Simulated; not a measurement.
# Nb2O8La2, a composed functional: a self-consistent calculation at fixed positions

Program: an electronic-structure code (development build), plane waves with its own PAW datasets. The cell is strained, with displaced atoms. It was generated, and needn't be a real material.

## Input

Lengths are in Å, energies in eV and positions fractional. Keys for the starting density, mixing and convergence are left out.

```yaml
crystal:
  lattice:
    - [0.012204, 5.337346, -0.003152]
    - [5.403575, 0.012204, -0.076741]
    - [2.790784, 2.67818, -5.915912]
  atoms:
    - { symbol: Nb, position: [0.997065, 0.007876, 0.993015] }
    - { symbol: Nb, position: [0.743183, 0.240303, 0.507252] }
    - { symbol: O, position: [0.241675, 0.308377, 0.835125] }
    - { symbol: O, position: [0.072535, 0.180122, 0.329113] }
    - { symbol: O, position: [0.916165, 0.845485, 0.840017] }
    - { symbol: O, position: [0.592584, 0.507689, 0.328263] }
    - { symbol: O, position: [0.507616, 0.918273, 0.663571] }
    - { symbol: O, position: [0.673306, 0.083139, 0.157219] }
    - { symbol: O, position: [0.829564, 0.399355, 0.666648] }
    - { symbol: O, position: [0.151629, 0.747979, 0.162814] }
    - { symbol: La, position: [0.496055, 0.491663, 0.012165] }
    - { symbol: La, position: [0.248131, 0.746379, 0.505028] }
kpoints:
  mp_grid: { grid: [4, 4, 3], shift: [0.0, 0.0, 0.5] }
magnetization:
  spin_polarized: false
scf:
  occupations: { method: methfessel_paxton, width: 0.0551 }
  lower_state_search: "off"
hamiltonian:
  pseudopotentials: { kind: paw }
  xc:
    exchange: { pbe: { weight: 1.0, kappa: 1.256, mu: 0.1155 } }
    correlation: { pbe: { weight: 1.0, beta: 0.035 } }
basis:
  ecutwfc: 420
```

## Result

- Free energy: -25826.4180 eV per cell, -2152.2015 eV per atom (its zero depends on the PAW datasets)
- Energy extrapolated to zero smearing: -25826.4180 eV per cell
- Valence electrons: 96
- k-points at the start of the run: 26
- Spin: not polarised

Electrons near each atom are the smooth valence density's integral over a sphere (radii in Å: Nb 1.40, O 0.95, La 1.40). The spheres may overlap, only waves up to 11 Å⁻¹ are summed, and the values aren't ionic charges.

| Atom | Electrons |
|---|---|
| Nb 1 | 13.00 |
| Nb 2 | 12.58 |
| O 3 | 5.84 |
| O 4 | 5.74 |
| O 5 | 5.78 |
| O 6 | 5.72 |
| O 7 | 5.79 |
| O 8 | 5.77 |
| O 9 | 5.74 |
| O 10 | 5.73 |
| La 11 | 8.19 |
| La 12 | 8.15 |

Long-wave Fourier components of the smooth valence density, as its integral over the cell times exp(-iG·r), in electrons:

| h k l | d, Å | Re | Im |
|---|---|---|---|
| 0 0 1 | 5.874 | 0.88 | 0.39 |
| 0 1 1 | 4.962 | 6.18 | 6.38 |
| 1 0 1 | 4.861 | 5.66 | -4.39 |
| 1 0 0 | 4.857 | 5.38 | 5.89 |
| 0 1 0 | 4.856 | 5.97 | -6.42 |
| 1 1 1 | 3.805 | 0.55 | 0.67 |
| 1 -1 0 | 3.788 | 0.20 | 1.45 |
| 1 1 2 | 3.224 | 24.7 | 0.73 |
| 0 1 2 | 3.214 | 7.65 | -5.54 |
| 1 -1 -1 | 3.212 | 24.1 | -0.05 |
| 1 1 0 | 3.164 | 22.8 | 0.39 |
| 1 0 2 | 3.159 | 7.17 | 8.76 |
| 1 -1 1 | 3.156 | 23.4 | -0.96 |
| 1 0 -1 | 3.156 | 7.78 | -7.28 |

This state isn't known to be the ground state.
